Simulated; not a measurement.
# PdCoO2, PBE +U: a self-consistent calculation at fixed positions

Program: an electronic-structure code (development build), plane waves with its own PAW datasets. The cell is strained, with displaced atoms. It was generated, and needn't be a real material.

## Input

Lengths are in Å, energies in eV and positions fractional. Keys for the starting density, mixing and convergence are left out.

```yaml
crystal:
  lattice:
    - [1.362268, 2.478514, -0.00775]
    - [-1.457667, 2.533593, -0.0314]
    - [0.081344, -1.718053, 5.904873]
  atoms:
    - { symbol: Pd, position: [0.954597, 0.092932, 0.010649], spin: 1.0 }
    - { symbol: Co, position: [0.436655, 0.505642, 0.478471], spin: 3.0 }
    - { symbol: O, position: [0.116992, 0.088014, 0.315368] }
    - { symbol: O, position: [0.867361, 0.837079, 0.691757] }
kpoints:
  mp_grid: { grid: [7, 7, 3], shift: [0.0, 0.5, 0.5] }
magnetization:
  spin_polarized: true
scf:
  occupations: { method: fermi_dirac, width: 0.0291 }
hamiltonian:
  pseudopotentials: { kind: paw }
  xc: pbe
  hubbard:
    sites: [{ species: Co, l: d, u_eff: 5.65 }]
    projectors: all-electron-ortho-atomic
basis:
  ecutwfc: 420
```

## Result

- Free energy: -13228.2601 eV per cell, -3307.0650 eV per atom (its zero depends on the PAW datasets)
- Energy extrapolated to zero smearing: -13228.2583 eV per cell
- Valence electrons: 47
- k-points at the start of the run: 74
- Spin: collinear
- Total spin moment of the cell: about 2.0 μB

Electrons near each atom are the smooth valence density's integral over a sphere (radii in Å: Pd 1.40, Co 1.39, O 0.95). The spheres may overlap, only waves up to 11 Å⁻¹ are summed, and the values aren't ionic charges. The spin moments are the program's own, from other spheres that don't overlap.

| Atom | Electrons | Spin moment, μB |
|---|---|---|
| Pd 1 | 17.77 | -0.18 |
| Co 2 | 17.35 | 2.23 |
| O 3 | 5.89 | -0.06 |
| O 4 | 5.70 | -0.17 |

Eigenvalues of the Hubbard occupation matrices (spin up; spin down):

- Co 2 3d: 0.89 0.96 0.99 0.99 1.00; 0.06 0.15 0.20 0.99 0.99

Long-wave Fourier components of the smooth valence density, as its integral over the cell times exp(-iG·r), in electrons:

| h k l | d, Å | Re | Im |
|---|---|---|---|
| 0 0 1 | 5.891 | -3.67 | -3.00 |
| 0 0 2 | 2.945 | 17.0 | 2.02 |
| 1 1 -1 | 2.485 | 5.27 | -2.58 |
| 0 1 0 | 2.465 | 2.06 | -3.65 |
| 0 1 -1 | 2.417 | 21.8 | -5.73 |
| 1 1 0 | 2.400 | 19.1 | 1.12 |
| 1 0 0 | 2.397 | 4.02 | -1.42 |
| 1 0 -1 | 2.327 | 21.6 | 6.11 |
| 1 1 -2 | 2.193 | 14.0 | -1.93 |
| 0 1 1 | 2.154 | 10.6 | -5.26 |
| 1 0 1 | 2.126 | 10.6 | 6.73 |
| 0 1 -2 | 2.061 | -8.41 | -2.12 |
| 1 1 1 | 2.029 | -6.93 | -8.81 |
| 1 0 -2 | 1.989 | -8.71 | 1.24 |

This state isn't known to be the ground state.
